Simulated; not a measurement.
# ZrCl2, a composed functional: a self-consistent calculation at fixed positions

Program: an electronic-structure code (development build), plane waves with its own PAW datasets. The system is an isolated atom, molecule or cluster in a periodic box.

## Input

Lengths are in Å, energies in eV and positions fractional. Keys for the starting density, mixing and convergence are left out.

```yaml
crystal:
  lattice:
    - [16.351626, 0.0, 0.0]
    - [0.0, 16.351626, 0.0]
    - [0.0, 0.0, 16.351626]
  atoms:
    - { symbol: Zr, position: [0.5, 0.5, 0.5] }
    - { symbol: Cl, position: [0.5, 0.5, 0.669533455] }
    - { symbol: Cl, position: [0.5, 0.5, 0.330466545] }
kpoints:
  mp_grid: { grid: [1, 1, 1], shift: [0.0, 0.0, 0.0] }
magnetization:
  spin_polarized: false
scf:
  occupations: { method: fermi_dirac }
  lower_state_search: "off"
hamiltonian:
  pseudopotentials: { kind: paw }
  xc:
    exchange: { pbe: { weight: 1.0, kappa: 0.54, mu: 0.204 } }
    correlation: pbe
basis:
  ecutwfc: 420
```

## Result

- Free energy: -6313.8054 eV per cell, -2104.6018 eV per atom (its zero depends on the PAW datasets)
- Energy extrapolated to zero smearing: -6313.6299 eV per cell
- Valence electrons: 26
- k-points at the start of the run: 1
- Spin: not polarised

Electrons near each atom are the smooth valence density's integral over a sphere (radii in Å: Zr 1.40, Cl 1.28). The spheres may overlap, only waves up to 11 Å⁻¹ are summed, and the values aren't ionic charges.

| Atom | Electrons |
|---|---|
| Zr 1 | 9.59 |
| Cl 2 | 6.08 |
| Cl 3 | 6.08 |

Long-wave Fourier components of the smooth valence density, as its integral over the cell times exp(-iG·r), in electrons:

| h k l | d, Å | Re | Im |
|---|---|---|---|
| 0 0 1 | 16.352 | -18.0 | 0.00 |
| 0 1 0 | 16.352 | -25.3 | 0.00 |
| 1 0 0 | 16.352 | -25.3 | 0.00 |
| 0 1 1 | 11.562 | 17.5 | 0.00 |
| 0 1 -1 | 11.562 | 17.5 | 0.00 |
| 1 0 1 | 11.562 | 17.5 | 0.00 |
| 1 0 -1 | 11.562 | 17.5 | 0.00 |
| 1 1 0 | 11.562 | 24.6 | 0.00 |
| 1 -1 0 | 11.562 | 24.6 | 0.00 |
| 1 1 1 | 9.441 | -17.0 | 0.00 |
| 1 1 -1 | 9.441 | -17.0 | 0.00 |
| 1 -1 1 | 9.441 | -17.0 | 0.00 |
| 1 -1 -1 | 9.441 | -17.0 | 0.00 |
| 0 0 2 | 8.176 | 3.16 | 0.00 |

This state isn't known to be the ground state.
